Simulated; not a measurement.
# I2C6N2H4, r2SCAN: a self-consistent calculation at fixed positions

Program: an electronic-structure code (development build), plane waves with its own PAW datasets. The cell is a known structure type with other elements put in, at an estimated volume, with no exact symmetry. It was generated, and needn't be a real material.

## Input

Lengths are in Å, energies in eV and positions fractional. Keys for the starting density, mixing and convergence are left out.

```yaml
crystal:
  lattice:
    - [4.20384389, 0.03320537, -0.04739457]
    - [-0.3712092, 7.24894232, -0.04438719]
    - [-1.4038665, -3.16946087, 6.908689]
  atoms:
    - { symbol: I, position: [0.844492, 0.291865, 0.68423] }
    - { symbol: I, position: [0.18982, 0.705215, 0.336995] }
    - { symbol: C, position: [0.951623, 0.436582, 0.533244] }
    - { symbol: C, position: [0.023638, 0.556524, 0.446058] }
    - { symbol: "N", position: [0.627768, 0.092437, 0.897671] }
    - { symbol: "N", position: [0.40099, 0.922862, 0.123956] }
    - { symbol: C, position: [0.611767, 0.892204, 0.848698] }
    - { symbol: C, position: [0.397594, 0.112219, 0.165487] }
    - { symbol: H, position: [0.687806, 0.768356, 0.727999] }
    - { symbol: H, position: [0.320439, 0.216747, 0.26975] }
    - { symbol: C, position: [0.510035, 0.809044, 0.964511] }
    - { symbol: C, position: [0.509828, 0.189605, 0.027947] }
    - { symbol: H, position: [0.503069, 0.658213, 0.910278] }
    - { symbol: H, position: [0.528163, 0.345861, 0.072982] }
kpoints:
  mp_grid: { grid: [5, 3, 3], shift: [0.5, 0.5, 0.0] }
magnetization:
  spin_polarized: false
scf:
  occupations: { method: cold, width: 0.0688 }
  lower_state_search: "off"
hamiltonian:
  pseudopotentials: { kind: paw }
  xc: r2scan
basis:
  ecutwfc: 500
```

## Result

- Free energy: -17392.1634 eV per cell, -1242.2974 eV per atom (its zero depends on the PAW datasets)
- Energy extrapolated to zero smearing: -17392.1634 eV per cell
- Valence electrons: 72
- k-points at the start of the run: 23
- Spin: not polarised

Electrons near each atom are the smooth valence density's integral over a sphere (radii in Å: I 1.40, C 1.06, N 1.02, H 0.66). The spheres may overlap, only waves up to 11 Å⁻¹ are summed, and the values aren't ionic charges.

| Atom | Electrons |
|---|---|
| I 1 | 15.19 |
| I 2 | 15.41 |
| C 3 | 4.10 |
| C 4 | 4.29 |
| N 5 | 5.79 |
| N 6 | 5.56 |
| C 7 | 4.85 |
| C 8 | 4.92 |
| H 9 | 0.84 |
| H 10 | 1.03 |
| C 11 | 4.93 |
| C 12 | 5.20 |
| H 13 | 1.00 |
| H 14 | 0.96 |

Long-wave Fourier components of the smooth valence density, as the integral over the cell of the density times exp(-iG·r), in electrons:

| h k l | d, Å | Re | Im |
|---|---|---|---|
| 0 0 1 | 6.871 | -1.71 | 0.08 |
| 0 1 0 | 6.572 | 0.53 | -0.60 |
| 0 1 -1 | 6.248 | -1.05 | -1.58 |
| 1 0 0 | 4.085 | -1.27 | 0.40 |
| 0 1 1 | 3.983 | 35.0 | -1.83 |
| 1 0 -1 | 3.937 | 2.74 | 0.07 |
| 0 1 -2 | 3.768 | 21.2 | 3.16 |
| 1 -1 0 | 3.703 | -37.0 | 2.68 |
| 0 2 -1 | 3.619 | 16.5 | 2.14 |
| 1 1 -1 | 3.555 | -21.1 | 0.83 |
| 0 0 2 | 3.436 | -5.20 | 2.64 |
| 1 -1 1 | 3.298 | -4.31 | 0.63 |
| 0 2 0 | 3.286 | -16.1 | -0.65 |
| 1 1 0 | 3.275 | 1.94 | -1.35 |

This state isn't known to be the ground state.
